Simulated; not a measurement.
# Tb5Pd4Si6, PBE: a self-consistent calculation at fixed positions

Program: an electronic-structure code (development build), plane waves with its own PAW datasets. The cell is a known structure type with other elements put in, then strained and with its atoms displaced. It was generated, and needn't be a real material.

## Input

Lengths are in Å, energies in eV and positions fractional. Keys for the starting density, mixing and convergence are left out.

```yaml
crystal:
  lattice:
    - [-2.39054, 4.804863, 6.946224]
    - [4.270588, -0.036011, -0.128385]
    - [2.304877, 4.766364, -6.944435]
  atoms:
    - { symbol: Tb, position: [0.9794, 0.987721, 0.997058] }
    - { symbol: Tb, position: [0.27265, 0.270448, 0.731819] }
    - { symbol: Tb, position: [0.699274, 0.722291, 0.253437] }
    - { symbol: Tb, position: [0.669891, 0.541492, 0.677675] }
    - { symbol: Tb, position: [0.314847, 0.519166, 0.327291] }
    - { symbol: Pd, position: [0.424118, 0.158648, 0.102302] }
    - { symbol: Pd, position: [0.898865, 0.17155, 0.568672] }
    - { symbol: Pd, position: [0.573815, 0.851738, 0.892449] }
    - { symbol: Pd, position: [0.090498, 0.821316, 0.422333] }
    - { symbol: Si, position: [0.722766, 0.34693, 0.032542] }
    - { symbol: Si, position: [0.981437, 0.35556, 0.27636] }
    - { symbol: Si, position: [0.276318, 0.667046, 0.977122] }
    - { symbol: Si, position: [0.023985, 0.641267, 0.732438] }
    - { symbol: Si, position: [0.389238, 0.931383, 0.581674] }
    - { symbol: Si, position: [0.578265, 0.075675, 0.406623] }
kpoints:
  mp_grid: { grid: [3, 5, 3], shift: [0.5, 0.0, 0.0] }
magnetization:
  spin_polarized: false
scf:
  occupations: { method: fermi_dirac }
  lower_state_search: "off"
hamiltonian:
  pseudopotentials: { kind: paw }
  xc: pbe
basis:
  ecutwfc: 420
```

## Result

- Free energy: -81411.9271 eV per cell, -5427.4618 eV per atom (its zero depends on the PAW datasets)
- Energy extrapolated to zero smearing: -81409.9397 eV per cell
- Valence electrons: 191
- k-points at the start of the run: 23
- Spin: not polarised

Electrons near each atom are the smooth valence density's integral over a sphere (radii in Å: Tb 1.40, Pd 1.40, Si 1.40). The spheres may overlap, only waves up to 11 Å⁻¹ are summed, and the values aren't ionic charges.

| Atom | Electrons |
|---|---|
| Tb 1 | 16.82 |
| Tb 2 | 17.02 |
| Tb 3 | 17.01 |
| Tb 4 | 16.98 |
| Tb 5 | 17.04 |
| Pd 6 | 17.50 |
| Pd 7 | 17.37 |
| Pd 8 | 17.45 |
| Pd 9 | 17.48 |
| Si 10 | 3.53 |
| Si 11 | 3.55 |
| Si 12 | 3.52 |
| Si 13 | 3.45 |
| Si 14 | 3.63 |
| Si 15 | 3.61 |

Long-wave Fourier components of the smooth valence density, as its integral over the cell times exp(-iG·r), in electrons:

| h k l | d, Å | Re | Im |
|---|---|---|---|
| 0 0 1 | 7.855 | -4.36 | -0.35 |
| 1 0 0 | 7.852 | -8.28 | 0.85 |
| 1 0 -1 | 6.872 | -13.0 | 2.82 |
| 1 0 1 | 4.785 | -27.7 | 3.89 |
| 1 -1 -1 | 4.145 | 10.6 | -6.68 |
| 1 0 -2 | 4.133 | 13.3 | -0.20 |
| 2 0 -1 | 4.131 | 13.2 | 3.99 |
| 0 1 0 | 4.004 | 9.81 | 6.05 |
| 0 0 2 | 3.928 | -4.59 | -0.23 |
| 2 0 0 | 3.926 | -0.36 | -1.43 |
| 1 -1 0 | 3.920 | 38.0 | 5.12 |
| 0 1 1 | 3.870 | 40.8 | 1.22 |
| 2 -1 -1 | 3.490 | 3.66 | 3.16 |
| 1 -1 -2 | 3.455 | -0.54 | 4.71 |

This state isn't known to be the ground state.
